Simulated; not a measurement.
# Mn2F4, PBE +U: a self-consistent calculation at fixed positions

Program: an electronic-structure code (development build), plane waves with its own PAW datasets. The cell is a known structure type with other elements put in, at an estimated volume. It was generated, and needn't be a real material.

## Input

Lengths are in Å, energies in eV and positions fractional. Keys for the starting density, mixing and convergence are left out.

```yaml
crystal:
  lattice:
    - [5.08018962, 0.0, 0.0]
    - [0.0, 5.08018962, 0.0]
    - [0.0, 0.0, 3.33947117]
  atoms:
    - { symbol: Mn, position: [0.0, 0.0, 0.0], spin: 5.0 }
    - { symbol: Mn, position: [0.5, 0.5, 0.5], spin: -5.0 }
    - { symbol: F, position: [0.304, 0.304, 0.0] }
    - { symbol: F, position: [0.696, 0.696, 0.0] }
    - { symbol: F, position: [0.804, 0.196, 0.5] }
    - { symbol: F, position: [0.196, 0.804, 0.5] }
kpoints:
  mp_grid: { grid: [4, 4, 5], shift: [0.0, 0.0, 0.5] }
magnetization:
  spin_polarized: true
scf:
  occupations: { method: fermi_dirac, width: 0.0384 }
hamiltonian:
  pseudopotentials: { kind: paw }
  xc: pbe
  hubbard:
    projectors: all-electron-ortho-atomic
    sites: [{ species: Mn, l: d, u_eff: 3.43 }]
basis:
  ecutwfc: 420
```

## Result

- Free energy: -11033.2424 eV per cell, -1838.8737 eV per atom (its zero depends on the PAW datasets)
- Energy extrapolated to zero smearing: -11033.2424 eV per cell
- Valence electrons: 58
- k-points at the start of the run: 21
- Spin: collinear
- Total spin moment of the cell: about 0.0 μB

Electrons near each atom are the smooth valence density's integral over a sphere (radii in Å: Mn 1.40, F 0.96). The spheres may overlap, only waves up to 11 Å⁻¹ are summed, and the values aren't ionic charges. The spin moments are the program's own, from other spheres that don't overlap.

| Atom | Electrons | Spin moment, μB |
|---|---|---|
| Mn 1 | 13.85 | 4.31 |
| Mn 2 | 13.85 | -4.31 |
| F 3 | 6.71 | -0.02 |
| F 4 | 6.71 | -0.02 |
| F 5 | 6.71 | 0.02 |
| F 6 | 6.71 | 0.02 |

Long-wave Fourier components of the smooth valence density, as its integral over the cell times exp(-iG·r), in electrons:

| h k l | d, Å | Re | Im |
|---|---|---|---|
| 1 1 0 | 3.592 | 25.0 | 0.00 |
| 1 -1 0 | 3.592 | 25.0 | 0.00 |
| 0 1 1 | 2.791 | 12.7 | 0.00 |
| 0 1 -1 | 2.791 | 12.7 | 0.00 |
| 1 0 1 | 2.791 | 12.7 | 0.00 |
| 1 0 -1 | 2.791 | 12.7 | 0.00 |
| 0 2 0 | 2.540 | 3.21 | 0.00 |
| 2 0 0 | 2.540 | 3.21 | 0.00 |
| 1 1 1 | 2.446 | -17.2 | 0.00 |
| 1 1 -1 | 2.446 | -17.2 | 0.00 |
| 1 -1 1 | 2.446 | 17.2 | 0.00 |
| 1 -1 -1 | 2.446 | 17.2 | 0.00 |
| 1 2 0 | 2.272 | 10.7 | 0.00 |
| 1 -2 0 | 2.272 | -10.7 | 0.00 |

This state isn't known to be the ground state.
